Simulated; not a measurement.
# EuMo5S8, r2SCAN: a self-consistent calculation at fixed positions

Program: an electronic-structure code (development build), plane waves with its own PAW datasets. The cell is a crystal's, with a point defect. It was generated, and needn't be a real material.

## Input

Lengths are in Å, energies in eV and positions fractional. Keys for the starting density, mixing and convergence are left out.

```yaml
crystal:
  lattice:
    - [6.48992, 0.069515, 0.035318]
    - [0.299323, 6.630121, 0.028576]
    - [0.13127, 0.120757, 6.647088]
  atoms:
    - { symbol: Eu, position: [0.975778, 0.98484, 0.965924], spin: 7.0 }
    - { symbol: Mo, position: [0.255373, 0.53461, 0.417796], spin: -2.0 }
    - { symbol: Mo, position: [0.809819, 0.411675, 0.589218], spin: -2.0 }
    - { symbol: Mo, position: [0.444661, 0.220161, 0.552943], spin: -2.0 }
    - { symbol: Mo, position: [0.546629, 0.41917, 0.220372], spin: -2.0 }
    - { symbol: Mo, position: [0.428921, 0.58977, 0.755417], spin: -2.0 }
    - { symbol: S, position: [0.14303, 0.4111, 0.716241] }
    - { symbol: S, position: [0.889869, 0.616842, 0.281562] }
    - { symbol: S, position: [0.253296, 0.191644, 0.249265] }
    - { symbol: S, position: [0.752367, 0.746065, 0.765619] }
    - { symbol: S, position: [0.412514, 0.764244, 0.166387] }
    - { symbol: S, position: [0.618997, 0.249049, 0.890062] }
    - { symbol: S, position: [0.740718, 0.147667, 0.431418] }
    - { symbol: S, position: [0.257902, 0.901003, 0.610835] }
kpoints:
  mp_grid: { grid: [3, 3, 3], shift: [0.0, 0.5, 0.0] }
magnetization:
  spin_polarized: true
scf:
  occupations: { method: fermi_dirac }
hamiltonian:
  pseudopotentials: { kind: paw }
  xc: r2scan
total_charge: 1
basis:
  ecutwfc: 500
```

## Result

- Free energy: -40883.7249 eV per cell, -2920.2661 eV per atom (its zero depends on the PAW datasets)
- Energy extrapolated to zero smearing: -40883.5826 eV per cell
- Valence electrons: 134
- k-points at the start of the run: 14
- Spin: collinear
- Total spin moment of the cell: about 6.6 μB

Electrons near each atom are the smooth valence density's integral over a sphere (radii in Å: Eu 1.40, Mo 1.40, S 1.32). The spheres may overlap, only waves up to 11 Å⁻¹ are summed, and the values aren't ionic charges. The spin moments are the program's own, from other spheres that don't overlap.

| Atom | Electrons | Spin moment, μB |
|---|---|---|
| Eu 1 | 14.68 | 6.58 |
| Mo 2 | 13.07 | 0.00 |
| Mo 3 | 12.88 | -0.09 |
| Mo 4 | 13.20 | -0.02 |
| Mo 5 | 12.78 | 0.04 |
| Mo 6 | 12.71 | 0.04 |
| S 7 | 5.82 | -0.01 |
| S 8 | 5.27 | -0.01 |
| S 9 | 5.38 | -0.01 |
| S 10 | 5.39 | -0.04 |
| S 11 | 5.27 | 0.00 |
| S 12 | 5.44 | -0.01 |
| S 13 | 5.90 | -0.01 |
| S 14 | 5.35 | -0.02 |

Long-wave Fourier components of the smooth valence density, as its integral over the cell times exp(-iG·r), in electrons:

| h k l | d, Å | Re | Im |
|---|---|---|---|
| 0 0 1 | 6.646 | -19.1 | 7.67 |
| 0 1 0 | 6.625 | -24.9 | -13.7 |
| 1 0 0 | 6.478 | -17.0 | -4.40 |
| 1 1 0 | 4.765 | 26.4 | 12.0 |
| 0 1 1 | 4.744 | 18.7 | 16.3 |
| 1 0 1 | 4.696 | 7.71 | 10.5 |
| 0 1 -1 | 4.641 | 25.3 | 10.7 |
| 1 0 -1 | 4.584 | 15.7 | 4.97 |
| 1 -1 0 | 4.509 | 12.6 | -6.66 |
| 1 1 1 | 3.936 | 19.3 | -3.33 |
| 1 1 -1 | 3.813 | 7.99 | -5.68 |
| 1 -1 1 | 3.734 | 15.2 | 3.67 |
| 1 -1 -1 | 3.728 | 25.8 | 6.03 |
| 0 0 2 | 3.323 | -2.00 | -3.49 |

This state isn't known to be the ground state.
